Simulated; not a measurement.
# Ir2V2, PBEsol +U: a self-consistent calculation at fixed positions

Program: an electronic-structure code (development build), plane waves with its own PAW datasets. The cell matches entry 2310206 of the Crystallography Open Database, at 0.971 times its volume per atom.

## Input

Lengths are in Å, energies in eV and positions fractional. Keys for the starting density, mixing and convergence are left out.

```yaml
crystal:
  lattice:
    - [2.8670914, 3.34485745, 0.0]
    - [2.8670914, -3.34485745, 0.0]
    - [0.0, 0.0, -2.76856762]
  atoms:
    - { symbol: Ir, position: [0.22, 0.78, 0.5], spin: 1.0 }
    - { symbol: Ir, position: [0.78, 0.22, 0.5], spin: -1.0 }
    - { symbol: V, position: [0.28, 0.28, 0.0], spin: 2.0 }
    - { symbol: V, position: [0.72, 0.72, 0.0], spin: -2.0 }
kpoints:
  mp_grid: { grid: [4, 4, 6], shift: [0.0, 0.0, 0.0] }
magnetization:
  spin_polarized: true
scf:
  occupations: { method: fermi_dirac }
hamiltonian:
  pseudopotentials: { kind: paw }
  xc: pbesol
  hubbard: { projectors: atomic, sites: [{ species: V, l: d, u_eff: 1.16 }] }
basis:
  ecutwfc: 420
```

## Result

- Free energy: -29367.7997 eV per cell, -7341.9499 eV per atom (its zero depends on the PAW datasets)
- Energy extrapolated to zero smearing: -29367.7466 eV per cell
- Valence electrons: 60
- k-points at the start of the run: 40
- Spin: collinear
- Total spin moment of the cell: about -0.7 μB

Electrons near each atom are the smooth valence density's integral over a sphere (radii in Å: Ir 1.40, V 1.40). The spheres may overlap, only waves up to 11 Å⁻¹ are summed, and the values aren't ionic charges. The spin moments are the program's own, from other spheres that don't overlap.

| Atom | Electrons | Spin moment, μB |
|---|---|---|
| Ir 1 | 16.29 | 0.02 |
| Ir 2 | 16.29 | 0.02 |
| V 3 | 12.74 | -0.32 |
| V 4 | 12.74 | -0.31 |

Long-wave Fourier components of the smooth valence density, as its integral over the cell times exp(-iG·r), in electrons:

| h k l | d, Å | Re | Im |
|---|---|---|---|
| 0 1 0 | 4.354 | 0.98 | 0.00 |
| 1 0 0 | 4.354 | 0.98 | 0.00 |
| 1 -1 0 | 3.345 | -2.34 | 0.00 |
| 1 1 0 | 2.867 | 4.03 | 0.00 |
| 0 0 1 | 2.769 | -2.59 | 0.00 |
| 0 1 1 | 2.336 | -5.24 | 0.00 |
| 0 1 -1 | 2.336 | -5.24 | 0.00 |
| 1 0 1 | 2.336 | -5.24 | 0.00 |
| 1 0 -1 | 2.336 | -5.24 | 0.00 |
| 0 2 0 | 2.177 | -23.7 | 0.00 |
| 2 0 0 | 2.177 | -23.7 | 0.00 |
| 1 -1 1 | 2.133 | 23.9 | 0.00 |
| 1 -1 -1 | 2.133 | 23.9 | 0.00 |
| 1 -2 0 | 2.078 | -8.70 | 0.00 |

This state isn't known to be the ground state.
